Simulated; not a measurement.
# HoB2, HSE06: a self-consistent calculation at fixed positions

Program: an electronic-structure code (development build), plane waves with its own PAW datasets. The cell is a known structure type with other elements put in, at an estimated volume. It was generated, and needn't be a real material.

## Input

Lengths are in Å, energies in eV and positions fractional. Keys for the starting density, mixing and convergence are left out.

```yaml
crystal:
  lattice:
    - [0.0, 2.545381, 2.545381]
    - [2.545381, 0.0, 2.545381]
    - [2.545381, 2.545381, 0.0]
  atoms:
    - { symbol: Ho, position: [0.0, 0.0, 0.0] }
    - { symbol: B, position: [0.25, 0.25, 0.25] }
    - { symbol: B, position: [0.75, 0.75, 0.75] }
kpoints:
  mp_grid: { grid: [4, 4, 4], shift: [0, 0, 0] }
magnetization:
  spin_polarized: false
scf:
  occupations: { method: cold, width: 0.0131 }
hamiltonian:
  pseudopotentials: { kind: paw }
  xc: hse06
basis:
  ecutwfc: 420
```

## Result

The hybrid ran on the mesh above. Its free energy and density were then corrected to a 6×6×6 mesh, by adding the change that a PBE run showed between the two meshes.

- Free energy: -11621.4274 eV per cell, -3873.8091 eV per atom (its zero depends on the PAW datasets)
- Valence electrons: 27
- Spin: not polarised

Electrons near each atom are the smooth valence density's integral over a sphere (radii in Å: Ho 1.40, B 1.15). The spheres may overlap, only waves up to 11 Å⁻¹ are summed, and the values aren't ionic charges.

| Atom | Electrons |
|---|---|
| Ho 1 | 20.04 |
| B 2 | 2.92 |
| B 3 | 2.92 |

Long-wave Fourier components of the smooth valence density, as the integral over the cell of the density times exp(-iG·r), in electrons:

| h k l | d, Å | Re | Im |
|---|---|---|---|
| 0 0 1 | 2.939 | 13.3 | 0.00 |
| 0 1 0 | 2.939 | 13.3 | 0.00 |
| 1 0 0 | 2.939 | 13.3 | 0.00 |
| 1 1 1 | 2.939 | 13.3 | 0.00 |
| 0 1 1 | 2.545 | 9.91 | 0.00 |
| 1 0 1 | 2.545 | 9.91 | 0.00 |
| 1 1 0 | 2.545 | 9.92 | 0.00 |
| 0 1 -1 | 1.800 | 8.54 | 0.00 |
| 1 0 -1 | 1.800 | 8.54 | 0.00 |
| 1 1 2 | 1.800 | 8.47 | 0.00 |
| 1 2 1 | 1.800 | 8.54 | 0.00 |
| 1 -1 0 | 1.800 | 8.47 | 0.00 |
| 2 1 1 | 1.800 | 8.54 | 0.00 |
| 0 1 2 | 1.535 | 6.09 | 0.00 |

A later search on this cell and these settings reached a lower state, so the state above isn't the ground state. Spin polarisation was switched off, and a magnetic state may lie much lower.
